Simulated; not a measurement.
# AuC2N2Se2, r2SCAN: a self-consistent calculation at fixed positions

Program: an electronic-structure code (development build), plane waves with its own PAW datasets. The cell is a known structure type with other elements put in, at an estimated volume, with no exact symmetry. It was generated, and needn't be a real material.

## Input

Lengths are in Å, energies in eV and positions fractional. Keys for the starting density, mixing and convergence are left out.

```yaml
crystal:
  lattice:
    - [4.08583753, -0.04729643, -0.04666776]
    - [1.66990354, 5.45082946, -0.0507185]
    - [0.45968608, 1.12378425, 6.27098749]
  atoms:
    - { symbol: Au, position: [0.002685, 0.01137, 0.014298] }
    - { symbol: C, position: [0.212397, 0.528849, 0.776665] }
    - { symbol: C, position: [0.751937, 0.481729, 0.216205] }
    - { symbol: "N", position: [0.93737, 0.275076, 0.138951] }
    - { symbol: "N", position: [0.147867, 0.720047, 0.858819] }
    - { symbol: Se, position: [0.328611, 0.232801, 0.723045] }
    - { symbol: Se, position: [0.653148, 0.819771, 0.278661] }
kpoints:
  mp_grid: { grid: [5, 4, 3], shift: [0.0, 0.5, 0.0] }
magnetization:
  spin_polarized: false
scf:
  occupations: { method: fermi_dirac }
  lower_state_search: "off"
hamiltonian:
  pseudopotentials: { kind: paw }
  xc: r2scan
basis:
  ecutwfc: 500
```

## Result

- Free energy: -25386.0151 eV per cell, -3626.5736 eV per atom (its zero depends on the PAW datasets)
- Energy extrapolated to zero smearing: -25385.9634 eV per cell
- Valence electrons: 69
- k-points at the start of the run: 30
- Spin: not polarised

Electrons near each atom are the smooth valence density's integral over a sphere (radii in Å: Au 1.40, C 1.06, N 1.02, Se 1.40). The spheres may overlap, only waves up to 11 Å⁻¹ are summed, and the values aren't ionic charges.

| Atom | Electrons |
|---|---|
| Au 1 | 18.47 |
| C 2 | 4.55 |
| C 3 | 3.89 |
| N 4 | 5.24 |
| N 5 | 5.23 |
| Se 6 | 15.42 |
| Se 7 | 15.05 |

Long-wave Fourier components of the smooth valence density, as its integral over the cell times exp(-iG·r), in electrons:

| h k l | d, Å | Re | Im |
|---|---|---|---|
| 0 0 1 | 6.282 | 18.7 | -1.37 |
| 0 1 0 | 5.389 | 15.4 | -2.19 |
| 0 1 1 | 4.488 | 29.0 | -6.56 |
| 1 0 0 | 3.921 | 7.68 | -2.62 |
| 0 1 -1 | 3.783 | -5.64 | 4.23 |
| 1 1 0 | 3.693 | -6.12 | 0.48 |
| 1 1 1 | 3.373 | 2.66 | -1.76 |
| 1 0 1 | 3.338 | 45.3 | -1.41 |
| 1 0 -1 | 3.314 | -8.98 | -0.61 |
| 0 0 2 | 3.141 | -14.5 | -2.12 |
| 1 1 -1 | 3.022 | 31.9 | -2.34 |
| 0 1 2 | 2.942 | -3.55 | -0.90 |
| 1 -1 0 | 2.821 | 19.2 | 4.90 |
| 0 2 0 | 2.695 | -8.12 | 3.71 |

This state isn't known to be the ground state.
